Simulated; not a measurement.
# Cu8B2Y2, revPBE: a self-consistent calculation at fixed positions

Program: an electronic-structure code (development build), plane waves with its own PAW datasets. The cell is a known structure type with other elements put in, then strained and with its atoms displaced. It was generated, and needn't be a real material.

## Input

Lengths are in Å, energies in eV and positions fractional. Keys for the starting density, mixing and convergence are left out.

```yaml
crystal:
  lattice:
    - [2.273583, 3.948329, -0.000389]
    - [-2.27412, 3.948639, -0.001266]
    - [0.001354, -0.001474, 7.018658]
  atoms:
    - { symbol: Cu, position: [0.326036, 0.353808, 0.012128] }
    - { symbol: Cu, position: [0.684521, 0.642563, 0.014139] }
    - { symbol: B, position: [0.292244, 0.33835, 0.500183] }
    - { symbol: B, position: [0.695235, 0.676141, 0.518392] }
    - { symbol: "Y", position: [0.990966, 0.999212, 0.003126] }
    - { symbol: Cu, position: [0.483679, 0.50046, 0.266162] }
    - { symbol: Cu, position: [0.502619, 0.993775, 0.293525] }
    - { symbol: Cu, position: [0.979643, 0.499138, 0.294346] }
    - { symbol: Cu, position: [0.006032, 0.483346, 0.713192] }
    - { symbol: Cu, position: [0.51894, 0.005731, 0.701376] }
    - { symbol: Cu, position: [0.484451, 0.508664, 0.704612] }
    - { symbol: "Y", position: [0.023653, 0.980464, 0.502357] }
kpoints:
  mp_grid: { grid: [5, 5, 3], shift: [0.0, 0.0, 0.0] }
magnetization:
  spin_polarized: false
scf:
  occupations: { method: fermi_dirac }
  lower_state_search: "off"
hamiltonian:
  pseudopotentials: { kind: paw }
  xc: revpbe
basis:
  ecutwfc: 420
```

## Result

- Free energy: -61044.4998 eV per cell, -5087.0416 eV per atom (its zero depends on the PAW datasets)
- Energy extrapolated to zero smearing: -61044.4055 eV per cell
- Valence electrons: 180
- k-points at the start of the run: 38
- Spin: not polarised

Electrons near each atom are the smooth valence density's integral over a sphere (radii in Å: Cu 1.40, B 1.15, Y 1.40). The spheres may overlap, only waves up to 11 Å⁻¹ are summed, and the values aren't ionic charges.

| Atom | Electrons |
|---|---|
| Cu 1 | 19.33 |
| Cu 2 | 19.28 |
| B 3 | 3.60 |
| B 4 | 3.69 |
| Y 5 | 9.37 |
| Cu 6 | 19.67 |
| Cu 7 | 19.70 |
| Cu 8 | 19.91 |
| Cu 9 | 19.94 |
| Cu 10 | 19.85 |
| Cu 11 | 19.69 |
| Y 12 | 9.60 |

Long-wave Fourier components of the smooth valence density, as its integral over the cell times exp(-iG·r), in electrons:

| h k l | d, Å | Re | Im |
|---|---|---|---|
| 0 0 1 | 7.019 | 4.41 | -3.29 |
| 1 1 0 | 3.949 | -35.1 | 1.80 |
| 0 1 0 | 3.941 | -40.1 | -0.04 |
| 1 0 0 | 3.941 | -33.3 | 0.17 |
| 0 0 2 | 3.509 | -34.6 | -10.8 |
| 1 1 -1 | 3.442 | 1.84 | 0.15 |
| 1 1 1 | 3.441 | -3.53 | 1.19 |
| 0 1 -1 | 3.437 | -14.2 | -2.67 |
| 1 0 1 | 3.436 | -4.43 | 3.39 |
| 1 0 -1 | 3.436 | -6.18 | -0.77 |
| 0 1 1 | 3.436 | -10.7 | 0.90 |
| 1 1 -2 | 2.624 | 15.4 | 2.75 |
| 1 1 2 | 2.623 | 18.4 | -3.61 |
| 0 1 -2 | 2.622 | 17.2 | -4.31 |

This state isn't known to be the ground state.
